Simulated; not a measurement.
# Pb2Sb2O4Br2, Hartree-Fock: a self-consistent calculation at fixed positions

Program: an electronic-structure code (development build), plane waves with its own PAW datasets. The cell is a known structure type with other elements put in, at an estimated volume. It was generated, and needn't be a real material.

## Input

Lengths are in Å, energies in eV and positions fractional. Keys for the starting density, mixing and convergence are left out.

```yaml
crystal:
  lattice:
    - [5.778408, 0.0, 0.0]
    - [2.889204, -6.314171, 0.0]
    - [0.0, 0.0, -5.618555]
  atoms:
    - { symbol: Pb, position: [0.3812, 0.2376, 0.75] }
    - { symbol: Pb, position: [0.6188, 0.7624, 0.25] }
    - { symbol: Sb, position: [0.0795, 0.841, 0.75] }
    - { symbol: Sb, position: [0.9205, 0.159, 0.25] }
    - { symbol: O, position: [0.2183, 0.0, 0.0] }
    - { symbol: O, position: [0.7817, 0.0, 0.5] }
    - { symbol: O, position: [0.7817, 0.0, 0.0] }
    - { symbol: O, position: [0.2183, 0.0, 0.5] }
    - { symbol: Br, position: [0.7458, 0.5084, 0.75] }
    - { symbol: Br, position: [0.2542, 0.4916, 0.25] }
kpoints:
  mp_grid: { grid: [2, 2, 2], shift: [0, 0, 0] }
magnetization:
  spin_polarized: false
scf:
  occupations: { method: methfessel_paxton, width: 0.2851 }
hamiltonian:
  pseudopotentials: { kind: paw }
  xc: hf
basis:
  ecutwfc: 420
```

## Result

The hybrid ran on the mesh above. Its free energy and density were then corrected to a 4×3×3 mesh, by adding the change that a PBE run showed between the two meshes.

- Free energy: -44117.2298 eV per cell, -4411.7230 eV per atom (its zero depends on the PAW datasets)
- Valence electrons: 96
- k-points at the start of the run: 6
- Spin: not polarised

Electrons near each atom are the smooth valence density's integral over a sphere (radii in Å: Pb 1.40, Sb 1.40, O 0.95, Br 1.40). The spheres may overlap, only waves up to 11 Å⁻¹ are summed, and the values aren't ionic charges.

| Atom | Electrons |
|---|---|
| Pb 1 | 11.63 |
| Pb 2 | 11.63 |
| Sb 3 | 12.92 |
| Sb 4 | 12.92 |
| O 5 | 5.80 |
| O 6 | 5.80 |
| O 7 | 5.80 |
| O 8 | 5.80 |
| Br 9 | 6.19 |
| Br 10 | 6.19 |

Long-wave Fourier components of the smooth valence density, as its integral over the cell times exp(-iG·r), in electrons:

| h k l | d, Å | Re | Im |
|---|---|---|---|
| 0 1 0 | 6.314 | 26.8 | 0.00 |
| 1 0 0 | 5.255 | 9.24 | 0.00 |
| 1 1 0 | 5.255 | 9.24 | 0.00 |
| 0 1 1 | 4.197 | 0.45 | 0.00 |
| 0 1 -1 | 4.197 | -0.45 | 0.00 |
| 1 0 1 | 3.838 | 14.1 | 0.00 |
| 1 0 -1 | 3.838 | -14.1 | 0.00 |
| 1 1 1 | 3.838 | -14.1 | 0.00 |
| 1 1 -1 | 3.838 | 14.1 | 0.00 |
| 1 2 0 | 3.402 | 15.8 | 0.00 |
| 1 -1 0 | 3.402 | 15.8 | 0.00 |
| 0 2 0 | 3.157 | 2.15 | 0.00 |
| 1 2 1 | 2.910 | -33.7 | 0.00 |
| 1 2 -1 | 2.910 | 33.7 | 0.00 |

This state isn't known to be the ground state.
